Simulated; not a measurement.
# Fe2TiSn, r2SCAN: a self-consistent calculation at fixed positions

Program: an electronic-structure code (development build), plane waves with its own PAW datasets. The cell matches entry 1523643 of the Crystallography Open Database, at 1.016 times its volume per atom.

## Input

Lengths are in Å, energies in eV and positions fractional. Keys for the starting density, mixing and convergence are left out.

```yaml
crystal:
  lattice:
    - [0.0, 3.049646, 3.049646]
    - [3.049646, 0.0, 3.049646]
    - [3.049646, 3.049646, 0.0]
  atoms:
    - { symbol: Fe, position: [0.25, 0.25, 0.25] }
    - { symbol: Fe, position: [0.75, 0.75, 0.75] }
    - { symbol: Ti, position: [0.5, 0.5, 0.5] }
    - { symbol: Sn, position: [0.0, 0.0, 0.0] }
kpoints:
  mp_grid: { grid: [5, 5, 5], shift: [0.0, 0.0, 0.0] }
magnetization:
  spin_polarized: false
scf:
  occupations: { method: fermi_dirac }
  lower_state_search: "off"
hamiltonian:
  pseudopotentials: { kind: paw }
  xc: r2scan
basis:
  ecutwfc: 500
```

## Result

- Free energy: -17514.9905 eV per cell, -4378.7476 eV per atom (its zero depends on the PAW datasets)
- Energy extrapolated to zero smearing: -17514.9832 eV per cell
- Valence electrons: 58
- k-points at the start of the run: 10
- Spin: not polarised

Electrons near each atom are the smooth valence density's integral over a sphere (radii in Å: Fe 1.40, Ti 1.40, Sn 1.40). The spheres may overlap, only waves up to 11 Å⁻¹ are summed, and the values aren't ionic charges.

| Atom | Electrons |
|---|---|
| Fe 1 | 15.89 |
| Fe 2 | 15.89 |
| Ti 3 | 11.06 |
| Sn 4 | 12.64 |

Long-wave Fourier components of the smooth valence density, as its integral over the cell times exp(-iG·r), in electrons:

| h k l | d, Å | Re | Im |
|---|---|---|---|
| 0 0 1 | 3.521 | 1.08 | 0.00 |
| 0 1 0 | 3.521 | 1.08 | 0.00 |
| 1 0 0 | 3.521 | 1.08 | 0.00 |
| 1 1 1 | 3.521 | 1.08 | 0.00 |
| 0 1 1 | 3.050 | -7.57 | 0.00 |
| 1 0 1 | 3.050 | -7.57 | 0.00 |
| 1 1 0 | 3.050 | -7.57 | 0.00 |
| 0 1 -1 | 2.156 | 28.9 | 0.00 |
| 1 0 -1 | 2.156 | 28.9 | 0.00 |
| 1 1 2 | 2.156 | 28.9 | 0.00 |
| 1 -1 0 | 2.156 | 28.9 | 0.00 |
| 1 2 1 | 2.156 | 28.9 | 0.00 |
| 2 1 1 | 2.156 | 28.9 | 0.00 |
| 1 1 -1 | 1.839 | 0.40 | 0.00 |

This state isn't known to be the ground state.
